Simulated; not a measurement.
# BNCH6, a composed functional: a self-consistent calculation at fixed positions

Program: an electronic-structure code (development build), plane waves with its own PAW datasets. The system is an isolated atom, molecule or cluster in a periodic box.

## Input

Lengths are in Å, energies in eV and positions fractional. Keys for the starting density, mixing and convergence are left out.

```yaml
crystal:
  lattice:
    - [14.168804, 0.0, 0.0]
    - [0.0, 13.378097, 0.0]
    - [0.0, 0.0, 14.406394]
  atoms:
    - { symbol: B, position: [0.539933442, 0.481278731, 0.566298787] }
    - { symbol: "N", position: [0.444812295, 0.510897588, 0.517615993] }
    - { symbol: C, position: [0.455993382, 0.49200877, 0.417730654] }
    - { symbol: H, position: [0.542272317, 0.415211101, 0.614425769] }
    - { symbol: H, position: [0.607960258, 0.526240747, 0.545929428] }
    - { symbol: H, position: [0.440321781, 0.584788899, 0.527836053] }
    - { symbol: H, position: [0.472494789, 0.416857318, 0.406824047] }
    - { symbol: H, position: [0.392039742, 0.512938143, 0.385574231] }
    - { symbol: H, position: [0.513723036, 0.540079854, 0.393752309] }
kpoints:
  mp_grid: { grid: [1, 1, 1], shift: [0, 0, 0] }
magnetization:
  spin_polarized: false
scf:
  occupations: { method: fermi_dirac }
hamiltonian:
  pseudopotentials: { kind: paw }
  xc:
    exchange: pbe
    correlation: pbe
    exx: { coeff: 0.31, omega: 0.26 }
basis:
  ecutwfc: 420
```

## Result

- Free energy: -886.2652 eV per cell, -98.4739 eV per atom (its zero depends on the PAW datasets)
- Valence electrons: 18
- k-points at the start of the run: 1
- Spin: not polarised

Electrons near each atom are the smooth valence density's integral over a sphere (radii in Å: B 1.15, N 1.02, C 1.06, H 0.66). The spheres may overlap, only waves up to 11 Å⁻¹ are summed, and the values aren't ionic charges.

| Atom | Electrons |
|---|---|
| B 1 | 3.37 |
| N 2 | 5.43 |
| C 3 | 4.78 |
| H 4 | 0.86 |
| H 5 | 0.82 |
| H 6 | 1.00 |
| H 7 | 0.95 |
| H 8 | 0.93 |
| H 9 | 0.89 |

Long-wave Fourier components of the smooth valence density, as its integral over the cell times exp(-iG·r), in electrons:

| h k l | d, Å | Re | Im |
|---|---|---|---|
| 0 0 1 | 14.406 | -15.9 | -0.86 |
| 1 0 0 | 14.169 | -16.5 | -2.26 |
| 0 1 0 | 13.378 | -17.1 | -0.27 |
| 1 0 1 | 10.102 | 13.2 | 2.89 |
| 1 0 -1 | 10.102 | 15.8 | 1.24 |
| 0 1 1 | 9.803 | 15.3 | 0.97 |
| 0 1 -1 | 9.803 | 14.9 | -0.81 |
| 1 1 0 | 9.727 | 15.9 | 2.52 |
| 1 -1 0 | 9.727 | 15.4 | 1.89 |
| 1 1 1 | 8.062 | -13.0 | -2.81 |
| 1 1 -1 | 8.062 | -15.1 | -1.46 |
| 1 -1 1 | 8.062 | -12.2 | -2.90 |
| 1 -1 -1 | 8.062 | -15.0 | -0.85 |
| 0 0 2 | 7.203 | 10.7 | 1.00 |

This state isn't known to be the ground state.
